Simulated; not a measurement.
# Fe2O2, LDA +U: a self-consistent calculation at fixed positions

Program: an electronic-structure code (development build), plane waves with its own PAW datasets. The cell is a known structure type with other elements put in, at an estimated volume. It was generated, and needn't be a real material.

## Input

Lengths are in Å, energies in eV and positions fractional. Keys for the starting density, mixing and convergence are left out.

```yaml
crystal:
  lattice:
    - [4.36896514, 2.18448257, 2.18448257]
    - [2.18448257, 4.36896514, 2.18448257]
    - [2.18448257, 2.18448257, 4.36896514]
  atoms:
    - { symbol: Fe, position: [0.0, 0.0, 0.0], spin: 4.0 }
    - { symbol: Fe, position: [0.5, 0.5, 0.5], spin: -4.0 }
    - { symbol: O, position: [0.25, 0.25, 0.25] }
    - { symbol: O, position: [0.75, 0.75, 0.75] }
kpoints:
  mp_grid: { grid: [7, 7, 7], shift: [0.0, 0.0, 0.0] }
magnetization:
  spin_polarized: true
scf:
  occupations: { method: fermi_dirac, width: 0.0409 }
hamiltonian:
  pseudopotentials: { kind: paw }
  xc: lda
  hubbard:
    projectors: all-electron-ortho-atomic
    sites: [{ species: Fe, l: d, u_eff: 1.99 }]
basis:
  ecutwfc: 420
```

## Result

- Free energy: -9946.4079 eV per cell, -2486.6020 eV per atom (its zero depends on the PAW datasets)
- Energy extrapolated to zero smearing: -9946.4079 eV per cell
- Valence electrons: 44
- k-points at the start of the run: 172 (the crystal's symmetry wasn't imposed)
- Spin: collinear
- Total spin moment of the cell: about 0.0 μB

Electrons near each atom are the smooth valence density's integral over a sphere (radii in Å: Fe 1.40, O 0.95). The spheres may overlap, only waves up to 11 Å⁻¹ are summed, and the values aren't ionic charges. The spin moments are the program's own, from other spheres that don't overlap.

| Atom | Electrons | Spin moment, μB |
|---|---|---|
| Fe 1 | 15.36 | 3.36 |
| Fe 2 | 15.36 | -3.36 |
| O 3 | 5.65 | 0.00 |
| O 4 | 5.65 | 0.00 |

Long-wave Fourier components of the smooth valence density, as its integral over the cell times exp(-iG·r), in electrons:

| h k l | d, Å | Re | Im |
|---|---|---|---|
| 2 2 2 | 2.522 | 12.6 | 0.00 |
| 0 1 1 | 2.522 | 12.4 | 0.00 |
| 1 0 1 | 2.522 | 12.7 | 0.00 |
| 1 1 0 | 2.522 | 12.7 | 0.00 |
| 1 1 2 | 2.184 | 25.0 | 0.00 |
| 1 2 1 | 2.184 | 25.0 | 0.00 |
| 2 1 1 | 2.184 | 25.0 | 0.00 |
| 2 3 3 | 1.545 | 16.0 | 0.00 |
| 0 1 -1 | 1.545 | 16.5 | 0.00 |
| 1 0 -1 | 1.545 | 16.1 | 0.00 |
| 1 -1 0 | 1.545 | 16.1 | 0.00 |
| 3 2 3 | 1.545 | 16.5 | 0.00 |
| 3 3 2 | 1.545 | 16.5 | 0.00 |
| 3 3 4 | 1.317 | 7.10 | 0.00 |

This state isn't known to be the ground state.
